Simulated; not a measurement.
# As2Zn2CuF8, PBE: a self-consistent calculation at fixed positions

Program: an electronic-structure code (development build), plane waves with its own PAW datasets. The cell is a known structure type with other elements put in, then strained and with its atoms displaced. It was generated, and needn't be a real material.

## Input

Lengths are in Å, energies in eV and positions fractional. Keys for the starting density, mixing and convergence are left out.

```yaml
crystal:
  lattice:
    - [5.267133, 0.070357, 0.089476]
    - [0.48617, 7.076825, 0.005558]
    - [-2.006056, -1.845212, 4.766174]
  atoms:
    - { symbol: As, position: [0.875446, 0.248005, 0.12654] }
    - { symbol: As, position: [0.147049, 0.753159, 0.8809] }
    - { symbol: Zn, position: [0.216472, 0.208566, 0.753965] }
    - { symbol: Zn, position: [0.726754, 0.82702, 0.259831] }
    - { symbol: Cu, position: [0.489202, 0.488544, 0.486828] }
    - { symbol: F, position: [0.620921, 0.161286, 0.791512] }
    - { symbol: F, position: [0.362723, 0.824301, 0.182983] }
    - { symbol: F, position: [0.141709, 0.311741, 0.085846] }
    - { symbol: F, position: [0.793144, 0.681935, 0.872737] }
    - { symbol: F, position: [0.716618, 0.501765, 0.294779] }
    - { symbol: F, position: [0.236978, 0.505969, 0.729047] }
    - { symbol: F, position: [0.904252, 0.130077, 0.371583] }
    - { symbol: F, position: [0.103295, 0.877448, 0.65906] }
kpoints:
  mp_grid: { grid: [4, 3, 4], shift: [0.0, 0.0, 0.5] }
magnetization:
  spin_polarized: false
scf:
  occupations: { method: fermi_dirac }
  lower_state_search: "off"
hamiltonian:
  pseudopotentials: { kind: paw }
  xc: pbe
basis:
  ecutwfc: 420
```

## Result

- Free energy: -29427.4564 eV per cell, -2263.6505 eV per atom (its zero depends on the PAW datasets)
- Energy extrapolated to zero smearing: -29427.3858 eV per cell
- Valence electrons: 129
- k-points at the start of the run: 24
- Spin: not polarised

Electrons near each atom are the smooth valence density's integral over a sphere (radii in Å: As 1.40, Zn 1.40, Cu 1.40, F 0.96). The spheres may overlap, only waves up to 11 Å⁻¹ are summed, and the values aren't ionic charges.

| Atom | Electrons |
|---|---|
| As 1 | 16.05 |
| As 2 | 16.73 |
| Zn 3 | 11.48 |
| Zn 4 | 11.47 |
| Cu 5 | 18.50 |
| F 6 | 6.78 |
| F 7 | 7.01 |
| F 8 | 6.93 |
| F 9 | 6.73 |
| F 10 | 6.73 |
| F 11 | 6.80 |
| F 12 | 6.81 |
| F 13 | 6.82 |

Long-wave Fourier components of the smooth valence density, as its integral over the cell times exp(-iG·r), in electrons:

| h k l | d, Å | Re | Im |
|---|---|---|---|
| 0 1 0 | 6.610 | -12.1 | -1.84 |
| 1 0 0 | 4.918 | 6.46 | -1.54 |
| 0 0 1 | 4.799 | 4.00 | 0.83 |
| 0 1 -1 | 4.771 | 14.7 | 1.65 |
| 1 0 -1 | 4.260 | -10.5 | -7.06 |
| 1 1 -1 | 4.122 | 8.59 | -1.40 |
| 1 -1 0 | 4.049 | 14.9 | 7.51 |
| 1 1 0 | 3.850 | 20.4 | -2.86 |
| 0 1 1 | 3.358 | 8.98 | 1.40 |
| 0 2 -1 | 3.329 | -57.1 | 2.24 |
| 0 2 0 | 3.305 | -21.0 | 3.76 |
| 1 -1 -1 | 3.209 | -46.3 | 2.30 |
| 1 2 -1 | 3.038 | 23.7 | -0.08 |
| 1 -1 1 | 2.992 | -4.75 | 1.64 |

This state isn't known to be the ground state.
